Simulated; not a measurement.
# ReZr, r2SCANh: a self-consistent calculation at fixed positions

Program: an electronic-structure code (development build), plane waves with its own PAW datasets. The cell is a known structure type with other elements put in, then strained and with its atoms displaced. It was generated, and needn't be a real material.

## Input

Lengths are in Å, energies in eV and positions fractional. Keys for the starting density, mixing and convergence are left out.

```yaml
crystal:
  lattice:
    - [3.19806, -0.019419, 0.081565]
    - [-0.019419, 3.282824, 0.023446]
    - [0.081565, 0.023446, 3.15892]
  atoms:
    - { symbol: Re, position: [0.015311, 0.995558, 0.049649] }
    - { symbol: Zr, position: [0.513973, 0.507036, 0.488308] }
kpoints:
  mp_grid: { grid: [4, 4, 4], shift: [0, 0, 0] }
magnetization:
  spin_polarized: false
scf:
  occupations: { method: gaussian, width: 0.0184 }
hamiltonian:
  pseudopotentials: { kind: paw }
  xc: r2scanh
basis:
  ecutwfc: 500
```

## Result

The hybrid ran on the mesh above. Its free energy and density were then corrected to a 6×6×6 mesh, by adding the change that an r2SCAN run showed between the two meshes.

- Free energy: -15073.9852 eV per cell, -7536.9926 eV per atom (its zero depends on the PAW datasets)
- Valence electrons: 27
- k-points at the start of the run: 36
- Spin: not polarised

Electrons near each atom are the smooth valence density's integral over a sphere (radii in Å: Re 1.40, Zr 1.40). The spheres may overlap, only waves up to 11 Å⁻¹ are summed, and the values aren't ionic charges.

| Atom | Electrons |
|---|---|
| Re 1 | 13.92 |
| Zr 2 | 10.51 |

Long-wave Fourier components of the smooth valence density, as its integral over the cell times exp(-iG·r), in electrons:

| h k l | d, Å | Re | Im |
|---|---|---|---|
| 0 1 0 | 3.282 | 2.49 | 0.55 |
| 1 0 0 | 3.195 | 2.45 | -0.29 |
| 0 0 1 | 3.156 | 2.00 | -3.18 |
| 1 0 1 | 2.305 | 9.46 | -2.39 |
| 1 -1 0 | 2.304 | 9.83 | -0.90 |
| 0 1 1 | 2.292 | 9.56 | -1.50 |
| 1 1 0 | 2.275 | 9.61 | -0.91 |
| 0 1 -1 | 2.258 | 9.17 | 1.42 |
| 1 0 -1 | 2.189 | 8.86 | 0.55 |
| 1 1 1 | 1.888 | 0.95 | -1.32 |
| 1 -1 1 | 1.885 | 0.85 | -1.75 |
| 1 -1 -1 | 1.838 | 1.11 | 1.00 |
| 1 1 -1 | 1.806 | 1.07 | 1.36 |
| 0 2 0 | 1.641 | 4.72 | -0.01 |

This state isn't known to be the ground state.
